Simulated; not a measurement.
# Sb4S4As4, a composed functional: a self-consistent calculation at fixed positions

Program: an electronic-structure code (development build), plane waves with its own PAW datasets. The cell is a known structure type with other elements put in, at an estimated volume, with no exact symmetry. It was generated, and needn't be a real material.

## Input

Lengths are in Å, energies in eV and positions fractional. Keys for the starting density, mixing and convergence are left out.

```yaml
crystal:
  lattice:
    - [7.56230448, -0.07883902, -0.08305133]
    - [-0.0953539, 9.06881211, -0.11913564]
    - [-0.04152567, -0.04925142, 3.75209683]
  atoms:
    - { symbol: Sb, position: [0.134836, 0.139005, 0.297338] }
    - { symbol: Sb, position: [0.858585, 0.866404, 0.721594] }
    - { symbol: Sb, position: [0.647672, 0.371615, 0.223563] }
    - { symbol: Sb, position: [0.352112, 0.648285, 0.779588] }
    - { symbol: S, position: [0.789703, 0.028517, 0.26648] }
    - { symbol: S, position: [0.20247, 0.959444, 0.75267] }
    - { symbol: S, position: [0.29831, 0.450992, 0.222172] }
    - { symbol: S, position: [0.708685, 0.531091, 0.745679] }
    - { symbol: As, position: [0.468597, 0.824483, 0.254038] }
    - { symbol: As, position: [0.515043, 0.175751, 0.748974] }
    - { symbol: As, position: [0.97402, 0.679122, 0.248989] }
    - { symbol: As, position: [0.009172, 0.319085, 0.723539] }
kpoints:
  mp_grid: { grid: [3, 2, 5], shift: [0.0, 0.5, 0.5] }
magnetization:
  spin_polarized: false
scf:
  occupations: { method: cold, width: 0.0584 }
  lower_state_search: "off"
hamiltonian:
  pseudopotentials: { kind: paw }
  xc: { exchange: pbe, correlation: none }
basis:
  ecutwfc: 420
```

## Result

- Free energy: -48415.7372 eV per cell, -4034.6448 eV per atom (its zero depends on the PAW datasets)
- Energy extrapolated to zero smearing: -48415.7365 eV per cell
- Valence electrons: 144
- k-points at the start of the run: 15
- Spin: not polarised

Electrons near each atom are the smooth valence density's integral over a sphere (radii in Å: Sb 1.40, S 1.32, As 1.40). The spheres may overlap, only waves up to 11 Å⁻¹ are summed, and the values aren't ionic charges.

| Atom | Electrons |
|---|---|
| Sb 1 | 13.17 |
| Sb 2 | 13.22 |
| Sb 3 | 13.19 |
| Sb 4 | 13.13 |
| S 5 | 5.43 |
| S 6 | 5.37 |
| S 7 | 5.30 |
| S 8 | 5.45 |
| As 9 | 13.98 |
| As 10 | 13.84 |
| As 11 | 13.89 |
| As 12 | 13.94 |

Long-wave Fourier components of the smooth valence density, as its integral over the cell times exp(-iG·r), in electrons:

| h k l | d, Å | Re | Im |
|---|---|---|---|
| 0 1 0 | 9.065 | 1.09 | 0.54 |
| 1 0 0 | 7.560 | 1.32 | 0.51 |
| 1 -1 0 | 5.868 | 1.14 | -1.00 |
| 1 1 0 | 5.746 | 3.79 | -2.47 |
| 0 2 0 | 4.532 | -22.7 | 1.82 |
| 1 -2 0 | 3.925 | 20.7 | 3.76 |
| 1 2 0 | 3.851 | -22.2 | 2.62 |
| 2 0 0 | 3.780 | 22.7 | 4.42 |
| 0 0 1 | 3.750 | -3.23 | 0.14 |
| 2 -1 0 | 3.515 | 39.4 | 2.47 |
| 0 1 -1 | 3.499 | -12.4 | 1.26 |
| 2 1 0 | 3.462 | -35.6 | -1.18 |
| 0 1 1 | 3.433 | 1.75 | 3.90 |
| 1 0 -1 | 3.390 | -6.76 | -0.18 |

This state isn't known to be the ground state.
